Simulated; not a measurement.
# NdIr3, RPBE: a self-consistent calculation at fixed positions

Program: an electronic-structure code (development build), plane waves with its own PAW datasets. The cell is a crystal's, with a point defect. It was generated, and needn't be a real material.

## Input

Lengths are in Å, energies in eV and positions fractional. Keys for the starting density, mixing and convergence are left out.

```yaml
crystal:
  lattice:
    - [3.937449, 0.005345, 0.009722]
    - [0.005345, 3.924412, -0.000218]
    - [0.009722, -0.000218, 3.920835]
  atoms:
    - { symbol: Nd, position: [0.001345, 0.525256, 0.498956] }
    - { symbol: Ir, position: [0.535806, 0.991957, 0.510965] }
    - { symbol: Ir, position: [0.518769, 0.465285, 0.980198] }
    - { symbol: Ir, position: [0.014649, 0.035933, 0.01917] }
kpoints:
  mp_grid: { grid: [5, 5, 5], shift: [0.5, 0.5, 0.0] }
magnetization:
  spin_polarized: false
scf:
  occupations: { method: fermi_dirac }
  lower_state_search: "off"
hamiltonian:
  pseudopotentials: { kind: paw }
  xc: rpbe
basis:
  ecutwfc: 420
```

## Result

- Free energy: -43186.7145 eV per cell, -10796.6786 eV per atom (its zero depends on the PAW datasets)
- Energy extrapolated to zero smearing: -43186.5474 eV per cell
- Valence electrons: 65
- k-points at the start of the run: 63
- Spin: not polarised

Electrons near each atom are the smooth valence density's integral over a sphere (radii in Å: Nd 1.40, Ir 1.40). The spheres may overlap, only waves up to 11 Å⁻¹ are summed, and the values aren't ionic charges.

| Atom | Electrons |
|---|---|
| Nd 1 | 12.30 |
| Ir 2 | 16.29 |
| Ir 3 | 16.30 |
| Ir 4 | 16.30 |

Long-wave Fourier components of the smooth valence density, as the integral over the cell of the density times exp(-iG·r), in electrons:

| h k l | d, Å | Re | Im |
|---|---|---|---|
| 1 0 0 | 3.937 | -3.13 | 3.01 |
| 0 1 0 | 3.924 | 3.55 | -3.40 |
| 0 0 1 | 3.921 | 3.31 | 0.84 |
| 1 0 1 | 2.785 | 2.72 | -4.70 |
| 1 1 0 | 2.783 | 3.03 | 0.60 |
| 1 -1 0 | 2.776 | 3.14 | -0.18 |
| 0 1 -1 | 2.774 | -3.34 | -3.89 |
| 0 1 1 | 2.773 | -3.39 | -6.94 |
| 1 0 -1 | 2.771 | 3.47 | 1.12 |
| 1 1 1 | 2.273 | 24.0 | -3.76 |
| 1 -1 1 | 2.269 | 24.5 | -3.12 |
| 1 1 -1 | 2.266 | 24.8 | -2.97 |
| 1 -1 -1 | 2.262 | 23.8 | -2.20 |
| 2 0 0 | 1.969 | 18.6 | -4.74 |

This state isn't known to be the ground state. Spin polarisation was switched off, and a magnetic state may lie much lower.
